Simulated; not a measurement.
# F2Sr2Se2Cl2, r2SCAN: a self-consistent calculation at fixed positions

Program: an electronic-structure code (development build), plane waves with its own PAW datasets. The cell is a known structure type with other elements put in, at an estimated volume. It was generated, and needn't be a real material.

## Input

Lengths are in Å, energies in eV and positions fractional. Keys for the starting density, mixing and convergence are left out.

```yaml
crystal:
  lattice:
    - [4.243221, 0.0, 0.0]
    - [0.0, 4.243221, 0.0]
    - [0.0, 0.0, 9.234202]
  atoms:
    - { symbol: F, position: [0.25, 0.75, 0.5] }
    - { symbol: F, position: [0.75, 0.25, 0.5] }
    - { symbol: Sr, position: [0.25, 0.25, 0.1601] }
    - { symbol: Sr, position: [0.75, 0.75, 0.8399] }
    - { symbol: Se, position: [0.25, 0.25, 0.6708] }
    - { symbol: Se, position: [0.75, 0.75, 0.3292] }
    - { symbol: Cl, position: [0.25, 0.75, 0.0] }
    - { symbol: Cl, position: [0.75, 0.25, 0.0] }
kpoints:
  mp_grid: { grid: [4, 4, 2], shift: [0.0, 0.0, 0.5] }
magnetization:
  spin_polarized: false
scf:
  occupations: { method: fermi_dirac }
  lower_state_search: "off"
hamiltonian:
  pseudopotentials: { kind: paw }
  xc: r2scan
basis:
  ecutwfc: 500
```

## Result

- Free energy: -21855.8584 eV per cell, -2731.9823 eV per atom (its zero depends on the PAW datasets)
- Energy extrapolated to zero smearing: -21855.6266 eV per cell
- Valence electrons: 80
- k-points at the start of the run: 6
- Spin: not polarised

Electrons near each atom are the smooth valence density's integral over a sphere (radii in Å: F 0.96, Sr 1.40, Se 1.40, Cl 1.28). The spheres may overlap, only waves up to 11 Å⁻¹ are summed, and the values aren't ionic charges.

| Atom | Electrons |
|---|---|
| F 1 | 6.55 |
| F 2 | 6.55 |
| Sr 3 | 8.21 |
| Sr 4 | 8.21 |
| Se 5 | 14.63 |
| Se 6 | 14.63 |
| Cl 7 | 6.52 |
| Cl 8 | 6.52 |

Long-wave Fourier components of the smooth valence density, as its integral over the cell times exp(-iG·r), in electrons:

| h k l | d, Å | Re | Im |
|---|---|---|---|
| 0 0 1 | 9.234 | -5.79 | 0.00 |
| 0 0 2 | 4.617 | 3.00 | 0.00 |
| 0 1 1 | 3.856 | 11.8 | 0.00 |
| 0 1 -1 | 3.856 | -11.8 | 0.00 |
| 1 0 1 | 3.856 | 11.8 | 0.00 |
| 1 0 -1 | 3.856 | -11.8 | 0.00 |
| 0 1 2 | 3.124 | -27.4 | 0.00 |
| 0 1 -2 | 3.124 | 27.4 | 0.00 |
| 1 0 2 | 3.124 | -27.4 | 0.00 |
| 1 0 -2 | 3.124 | 27.4 | 0.00 |
| 0 0 3 | 3.078 | 8.72 | 0.00 |
| 1 1 0 | 3.000 | -12.7 | 0.00 |
| 1 -1 0 | 3.000 | 12.7 | 0.00 |
| 1 1 1 | 2.854 | 1.20 | 0.00 |

This state isn't known to be the ground state.
